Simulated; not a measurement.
# ReTiErF2, PBE: a self-consistent calculation at fixed positions

Program: an electronic-structure code (development build), plane waves with its own PAW datasets. The cell is a stack of two films. It was generated, and needn't be a real material.

## Input

Lengths are in Å, energies in eV and positions fractional. Keys for the starting density, mixing and convergence are left out.

```yaml
crystal:
  lattice:
    - [4.154224, 0.018113, -0.011427]
    - [2.092798, 3.612533, -0.005129]
    - [-0.013897, 0.000821, 5.085592]
  atoms:
    - { symbol: Re, position: [0.577379, 0.246672, 0.111738] }
    - { symbol: Ti, position: [0.237899, 0.911143, 0.309121] }
    - { symbol: Er, position: [0.064299, 0.538724, 0.691264] }
    - { symbol: F, position: [0.372476, 0.881744, 0.828186] }
    - { symbol: F, position: [0.70996, 0.209864, 0.552844] }
kpoints:
  mp_grid: { grid: [5, 5, 4], shift: [0.0, 0.5, 0.0] }
magnetization:
  spin_polarized: false
scf:
  occupations: { method: fermi_dirac }
  lower_state_search: "off"
hamiltonian:
  pseudopotentials: { kind: paw }
  xc: pbe
basis:
  ecutwfc: 420
```

## Result

- Free energy: -27068.5871 eV per cell, -5413.7174 eV per atom (its zero depends on the PAW datasets)
- Energy extrapolated to zero smearing: -27068.3098 eV per cell
- Valence electrons: 63
- k-points at the start of the run: 51
- Spin: not polarised

Electrons near each atom are the smooth valence density's integral over a sphere (radii in Å: Re 1.40, Ti 1.40, Er 1.40, F 0.96). The spheres may overlap, only waves up to 11 Å⁻¹ are summed, and the values aren't ionic charges.

| Atom | Electrons |
|---|---|
| Re 1 | 13.63 |
| Ti 2 | 11.07 |
| Er 3 | 20.13 |
| F 4 | 6.69 |
| F 5 | 6.72 |

Long-wave Fourier components of the smooth valence density, as its integral over the cell times exp(-iG·r), in electrons:

| h k l | d, Å | Re | Im |
|---|---|---|---|
| 0 0 1 | 5.085 | -3.97 | 7.87 |
| 1 1 0 | 3.613 | 1.29 | 8.92 |
| 0 1 0 | 3.603 | -2.83 | -3.18 |
| 1 0 0 | 3.586 | 1.41 | -8.66 |
| 1 1 -1 | 2.952 | 5.91 | 15.1 |
| 0 1 1 | 2.941 | -2.82 | -17.1 |
| 0 1 -1 | 2.940 | 9.96 | 12.7 |
| 1 1 1 | 2.939 | -4.01 | -16.1 |
| 1 0 -1 | 2.937 | -13.6 | -11.9 |
| 1 0 1 | 2.924 | -8.11 | 13.5 |
| 0 0 2 | 2.543 | -12.4 | -10.2 |
| 1 2 0 | 2.087 | 21.5 | -18.6 |
| 1 1 -2 | 2.084 | -8.84 | -0.34 |
| 1 0 -2 | 2.079 | -15.5 | 16.0 |

This state isn't known to be the ground state.
